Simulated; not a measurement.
# Ce2Si2Os2, PBE: a self-consistent calculation at fixed positions

Program: an electronic-structure code (development build), plane waves with its own PAW datasets. The cell is strained, with displaced atoms. It was generated, and needn't be a real material.

## Input

Lengths are in Å, energies in eV and positions fractional. Keys for the starting density, mixing and convergence are left out.

```yaml
crystal:
  lattice:
    - [4.190249, 0.016404, 0.011475]
    - [0.016404, 4.172136, -0.0601]
    - [0.019157, -0.100331, 7.123084]
  atoms:
    - { symbol: Ce, position: [0.244714, 0.25224, 0.669965] }
    - { symbol: Ce, position: [0.737995, 0.769211, 0.313562] }
    - { symbol: Si, position: [0.241448, 0.259614, 0.189354] }
    - { symbol: Si, position: [0.74791, 0.763518, 0.825862] }
    - { symbol: Os, position: [0.770624, 0.253679, 0.002581] }
    - { symbol: Os, position: [0.254057, 0.76014, 0.999022] }
kpoints:
  mp_grid: { grid: [4, 4, 3], shift: [0.0, 0.5, 0.0] }
magnetization:
  spin_polarized: true
scf:
  occupations: { method: fermi_dirac, width: 0.0501 }
hamiltonian:
  pseudopotentials: { kind: paw }
  xc: pbe
basis:
  ecutwfc: 420
```

## Result

- Free energy: -37195.4309 eV per cell, -6199.2385 eV per atom (its zero depends on the PAW datasets)
- Energy extrapolated to zero smearing: -37195.3854 eV per cell
- Valence electrons: 64
- k-points at the start of the run: 24
- Spin: collinear
- Total spin moment of the cell: about 1.2 μB

Electrons near each atom are the smooth valence density's integral over a sphere (radii in Å: Ce 1.40, Si 1.40, Os 1.40). The spheres may overlap, only waves up to 11 Å⁻¹ are summed, and the values aren't ionic charges. The spin moments are the program's own, from other spheres that don't overlap.

| Atom | Electrons | Spin moment, μB |
|---|---|---|
| Ce 1 | 9.35 | 0.62 |
| Ce 2 | 9.40 | 0.51 |
| Si 3 | 3.81 | -0.01 |
| Si 4 | 3.91 | -0.01 |
| Os 5 | 15.08 | -0.04 |
| Os 6 | 15.07 | -0.04 |

Long-wave Fourier components of the smooth valence density, as its integral over the cell times exp(-iG·r), in electrons:

| h k l | d, Å | Re | Im |
|---|---|---|---|
| 0 0 1 | 7.121 | 22.9 | -0.72 |
| 1 0 0 | 4.190 | 1.03 | -0.10 |
| 0 1 0 | 4.171 | 1.29 | -0.07 |
| 0 1 -1 | 3.644 | -7.29 | 1.23 |
| 1 0 1 | 3.620 | 9.21 | 1.10 |
| 1 0 -1 | 3.603 | -6.73 | 0.16 |
| 0 0 2 | 3.560 | 11.5 | -0.77 |
| 0 1 1 | 3.555 | 7.59 | 0.19 |
| 1 1 0 | 2.968 | 6.84 | -2.00 |
| 1 -1 0 | 2.944 | -7.04 | 1.93 |
| 1 1 -1 | 2.755 | 19.0 | -2.15 |
| 0 1 -2 | 2.747 | 7.50 | -0.97 |
| 1 -1 1 | 2.744 | -18.5 | 0.25 |
| 1 1 1 | 2.724 | 19.0 | -1.89 |

This state isn't known to be the ground state. An open f shell has many self-consistent states, and a run often ends in a higher one.
